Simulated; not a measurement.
# S2F2Nd2, PBE: a self-consistent calculation at fixed positions

Program: an electronic-structure code (development build), plane waves with its own PAW datasets. The cell is a slab in vacuum. It was generated, and needn't be a real material.

## Input

Lengths are in Å, energies in eV and positions fractional. Keys for the starting density, mixing and convergence are left out.

```yaml
crystal:
  lattice:
    - [3.990339, 0.0, 0.0]
    - [0.038731, 3.989494, 0.0]
    - [0.0, 0.0, 22.39749412]
  atoms:
    - { symbol: S, position: [0.221919, 0.273017, 0.51072023] }
    - { symbol: S, position: [0.769573, 0.748362, 0.41913461] }
    - { symbol: F, position: [0.758569, 0.259346, 0.61749355] }
    - { symbol: F, position: [0.246578, 0.753995, 0.62049326] }
    - { symbol: Nd, position: [0.250539, 0.254197, 0.37950674], spin: 3.0 }
    - { symbol: Nd, position: [0.741975, 0.767963, 0.54609109], spin: 3.0 }
kpoints:
  mp_grid: { grid: [5, 5, 1], shift: [0.0, 0.0, 0.0] }
magnetization:
  spin_polarized: true
scf:
  occupations: { method: fermi_dirac, width: 0.0576 }
hamiltonian:
  pseudopotentials: { kind: paw }
  xc: pbe
efield:
  axis: 3
  dipole_correction: true
basis:
  ecutwfc: 420
```

## Result

- Free energy: -18089.5093 eV per cell, -3014.9182 eV per atom (its zero depends on the PAW datasets)
- Energy extrapolated to zero smearing: -18089.4622 eV per cell
- Valence electrons: 54
- k-points at the start of the run: 13
- Spin: collinear
- Total spin moment of the cell: about 6.0 μB

Electrons near each atom are the smooth valence density's integral over a sphere (radii in Å: S 1.32, F 0.96, Nd 1.40). The spheres may overlap, only waves up to 11 Å⁻¹ are summed, and the values aren't ionic charges. The spin moments are the program's own, from other spheres that don't overlap.

| Atom | Electrons | Spin moment, μB |
|---|---|---|
| S 1 | 5.30 | -0.15 |
| S 2 | 5.33 | -0.07 |
| F 3 | 6.55 | -0.19 |
| F 4 | 6.53 | -0.22 |
| Nd 5 | 11.52 | 3.38 |
| Nd 6 | 11.33 | 2.84 |

Long-wave Fourier components of the smooth valence density, as the integral over the cell of the density times exp(-iG·r), in electrons:

| h k l | d, Å | Re | Im |
|---|---|---|---|
| 0 0 1 | 22.398 | -44.4 | 1.62 |
| 0 0 2 | 11.199 | 21.2 | -3.83 |
| 0 0 3 | 7.466 | 3.05 | 6.08 |
| 0 0 4 | 5.599 | -17.0 | -7.23 |
| 0 0 5 | 4.479 | 16.5 | 6.90 |
| 1 0 0 | 3.990 | 1.17 | -0.10 |
| 0 1 0 | 3.990 | -0.07 | -0.11 |
| 1 0 1 | 3.928 | -7.10 | -1.49 |
| 1 0 -1 | 3.928 | 5.10 | -1.51 |
| 0 1 1 | 3.928 | -6.24 | -1.04 |
| 0 1 -1 | 3.928 | 6.22 | -1.60 |
| 1 0 2 | 3.759 | 9.72 | 5.00 |
| 1 0 -2 | 3.759 | -8.59 | 4.88 |
| 0 1 2 | 3.758 | 9.33 | 3.95 |

This state isn't known to be the ground state. An open f shell has many self-consistent states, and a run often ends in a higher one.
